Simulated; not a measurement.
# As6Ga2In2, PBE: a self-consistent calculation at fixed positions

Program: an electronic-structure code (development build), plane waves with its own PAW datasets. The cell is a known structure type with other elements put in, then strained and with its atoms displaced. It was generated, and needn't be a real material.

## Input

Lengths are in Å, energies in eV and positions fractional. Keys for the starting density, mixing and convergence are left out.

```yaml
crystal:
  lattice:
    - [1.930495, 3.388554, 0.005415]
    - [-1.916098, 3.380242, -0.028699]
    - [0.12408, -0.048894, 14.033416]
  atoms:
    - { symbol: As, position: [0.290773, 0.323841, 0.090614] }
    - { symbol: As, position: [0.640462, 0.696318, 0.588634] }
    - { symbol: As, position: [0.27503, 0.322863, 0.416216] }
    - { symbol: As, position: [0.597364, 0.657924, 0.915238] }
    - { symbol: As, position: [0.98473, 0.005256, 0.242944] }
    - { symbol: As, position: [0.982224, 0.088072, 0.753133] }
    - { symbol: Ga, position: [0.410428, 0.28463, 0.242645] }
    - { symbol: Ga, position: [0.603055, 0.631857, 0.728624] }
    - { symbol: In, position: [0.016821, 0.987568, 0.006628] }
    - { symbol: In, position: [0.946031, 0.992758, 0.509403] }
kpoints:
  mp_grid: { grid: [5, 5, 2], shift: [0.0, 0.5, 0.0] }
magnetization:
  spin_polarized: false
scf:
  occupations: { method: fermi_dirac, width: 0.0244 }
  lower_state_search: "off"
hamiltonian:
  pseudopotentials: { kind: paw }
  xc: pbe
basis:
  ecutwfc: 420
```

## Result

- Free energy: -47884.8812 eV per cell, -4788.4881 eV per atom (its zero depends on the PAW datasets)
- Energy extrapolated to zero smearing: -47884.8744 eV per cell
- Valence electrons: 142
- k-points at the start of the run: 26
- Spin: not polarised

Electrons near each atom are the smooth valence density's integral over a sphere (radii in Å: As 1.40, Ga 1.40, In 1.40). The spheres may overlap, only waves up to 11 Å⁻¹ are summed, and the values aren't ionic charges.

| Atom | Electrons |
|---|---|
| As 1 | 14.51 |
| As 2 | 14.79 |
| As 3 | 14.20 |
| As 4 | 14.22 |
| As 5 | 14.67 |
| As 6 | 14.79 |
| Ga 7 | 13.31 |
| Ga 8 | 13.68 |
| In 9 | 11.99 |
| In 10 | 11.97 |

Long-wave Fourier components of the smooth valence density, as its integral over the cell times exp(-iG·r), in electrons:

| h k l | d, Å | Re | Im |
|---|---|---|---|
| 0 0 1 | 14.031 | -0.31 | 0.06 |
| 0 0 2 | 7.016 | -2.66 | -8.08 |
| 0 0 3 | 4.677 | -0.22 | 1.24 |
| 0 0 4 | 3.508 | 31.2 | 6.21 |
| 1 1 0 | 3.384 | 11.3 | -8.25 |
| 1 0 0 | 3.350 | 1.59 | -1.71 |
| 0 1 0 | 3.338 | 8.79 | -7.42 |
| 1 1 -1 | 3.295 | -34.4 | -11.2 |
| 1 1 1 | 3.285 | 46.6 | 6.38 |
| 1 0 1 | 3.268 | -30.1 | -10.8 |
| 0 1 -1 | 3.261 | 30.1 | 3.72 |
| 1 0 -1 | 3.250 | 28.4 | -0.79 |
| 0 1 1 | 3.233 | -31.0 | -7.49 |
| 1 1 -2 | 3.057 | -13.2 | 1.26 |

This state isn't known to be the ground state.
